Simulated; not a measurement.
# NCH3, PBE: a self-consistent calculation at fixed positions

Program: an electronic-structure code (development build), plane waves with its own PAW datasets. The system is an isolated atom, molecule or cluster in a periodic box.

## Input

Lengths are in Å, energies in eV and positions fractional. Keys for the starting density, mixing and convergence are left out.

```yaml
crystal:
  lattice:
    - [10.921394, 0.0, 0.0]
    - [0.0, 10.364102, 0.0]
    - [0.0, 0.0, 11.041898]
  atoms:
    - { symbol: "N", position: [0.476633364, 0.475837969, 0.531611767] }
    - { symbol: C, position: [0.561505915, 0.572011897, 0.48283305], spin: 2.0 }
    - { symbol: H, position: [0.51861185, 0.427988103, 0.595696274] }
    - { symbol: H, position: [0.402649649, 0.527517264, 0.576710225] }
    - { symbol: H, position: [0.597350351, 0.551294771, 0.404303726] }
kpoints:
  mp_grid: { grid: [1, 1, 1], shift: [0.0, 0.0, 0.0] }
magnetization:
  spin_polarized: true
scf:
  occupations: { method: fermi_dirac }
hamiltonian:
  pseudopotentials: { kind: paw }
  xc: pbe
basis:
  ecutwfc: 420
```

## Result

- Free energy: -678.6932 eV per cell, -135.7386 eV per atom (its zero depends on the PAW datasets)
- Energy extrapolated to zero smearing: -678.6928 eV per cell
- Valence electrons: 12
- k-points at the start of the run: 1
- Spin: collinear
- Total spin moment of the cell: about 2.0 μB

Electrons near each atom are the smooth valence density's integral over a sphere (radii in Å: N 1.02, C 1.06, H 0.66). The spheres may overlap, only waves up to 11 Å⁻¹ are summed, and the values aren't ionic charges. The spin moments are the program's own, from other spheres that don't overlap.

| Atom | Electrons | Spin moment, μB |
|---|---|---|
| N 1 | 5.38 | 0.05 |
| C 2 | 4.05 | 0.25 |
| H 3 | 1.04 | 0.02 |
| H 4 | 0.83 | 0.02 |
| H 5 | 1.02 | 0.02 |

Long-wave Fourier components of the smooth valence density, as its integral over the cell times exp(-iG·r), in electrons:

| h k l | d, Å | Re | Im |
|---|---|---|---|
| 0 0 1 | 11.042 | -11.1 | 0.88 |
| 1 0 0 | 10.921 | -10.9 | 0.89 |
| 0 1 0 | 10.364 | -10.9 | 1.03 |
| 1 0 1 | 7.765 | 10.7 | -1.69 |
| 1 0 -1 | 7.765 | 9.34 | 0.09 |
| 0 1 1 | 7.557 | 10.6 | -1.83 |
| 0 1 -1 | 7.557 | 9.44 | -0.10 |
| 1 1 0 | 7.518 | 9.03 | -1.46 |
| 1 -1 0 | 7.518 | 10.7 | 0.12 |
| 1 1 1 | 6.214 | -9.50 | 2.38 |
| 1 1 -1 | 6.214 | -7.16 | 0.31 |
| 1 -1 1 | 6.214 | -9.99 | 0.56 |
| 1 -1 -1 | 6.214 | -9.78 | -0.85 |
| 0 0 2 | 5.521 | 8.64 | -1.52 |

This state isn't known to be the ground state.
